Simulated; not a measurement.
# Te2LuK, r2SCAN: a self-consistent calculation at fixed positions

Program: an electronic-structure code (development build), plane waves with its own PAW datasets. The cell is a known structure type with other elements put in, at an estimated volume, with no exact symmetry. It was generated, and needn't be a real material.

## Input

Lengths are in Å, energies in eV and positions fractional. Keys for the starting density, mixing and convergence are left out.

```yaml
crystal:
  lattice:
    - [4.12767779, -0.00945989, 0.05123548]
    - [-2.07203205, 3.59816953, -0.06205132]
    - [0.10312514, -2.47581511, 7.97038222]
  atoms:
    - { symbol: Te, position: [0.231794, 0.462565, 0.697282] }
    - { symbol: Te, position: [0.753167, 0.531107, 0.300476] }
    - { symbol: Lu, position: [0.514297, 0.009053, 0.49967] }
    - { symbol: K, position: [0.011622, 0.992513, 0.997286] }
kpoints:
  mp_grid: { grid: [5, 5, 3], shift: [0.5, 0.5, 0.0] }
magnetization:
  spin_polarized: false
scf:
  occupations: { method: methfessel_paxton, width: 0.1489 }
  lower_state_search: "off"
hamiltonian:
  pseudopotentials: { kind: paw }
  xc: r2scan
basis:
  ecutwfc: 500
```

## Result

- Free energy: -30281.4890 eV per cell, -7570.3722 eV per atom (its zero depends on the PAW datasets)
- Energy extrapolated to zero smearing: -30281.4890 eV per cell
- Valence electrons: 66
- k-points at the start of the run: 38
- Spin: not polarised

Electrons near each atom are the smooth valence density's integral over a sphere (radii in Å: Te 1.40, Lu 1.40, K 1.40). The spheres may overlap, only waves up to 11 Å⁻¹ are summed, and the values aren't ionic charges.

| Atom | Electrons |
|---|---|
| Te 1 | 14.39 |
| Te 2 | 14.39 |
| Lu 3 | 23.00 |
| K 4 | 7.87 |

Long-wave Fourier components of the smooth valence density, as its integral over the cell times exp(-iG·r), in electrons:

| h k l | d, Å | Re | Im |
|---|---|---|---|
| 0 0 1 | 7.943 | -24.7 | 0.02 |
| 0 0 2 | 3.971 | 7.21 | 0.03 |
| 0 1 -1 | 3.563 | -10.6 | 1.32 |
| 1 0 0 | 3.538 | -11.4 | 1.33 |
| 1 -1 0 | 3.529 | -9.78 | 0.02 |
| 1 -1 1 | 3.463 | 3.22 | -1.88 |
| 0 1 0 | 3.421 | 3.42 | -1.20 |
| 1 0 -1 | 3.411 | 3.58 | -3.02 |
| 0 1 -2 | 3.104 | 40.4 | -0.90 |
| 1 0 1 | 3.079 | 40.4 | -0.84 |
| 1 -1 -1 | 3.030 | 39.3 | -0.95 |
| 1 -1 2 | 2.909 | -3.18 | 0.44 |
| 1 0 -2 | 2.843 | -1.93 | 1.39 |
| 0 1 1 | 2.842 | -2.59 | 1.47 |

This state isn't known to be the ground state.
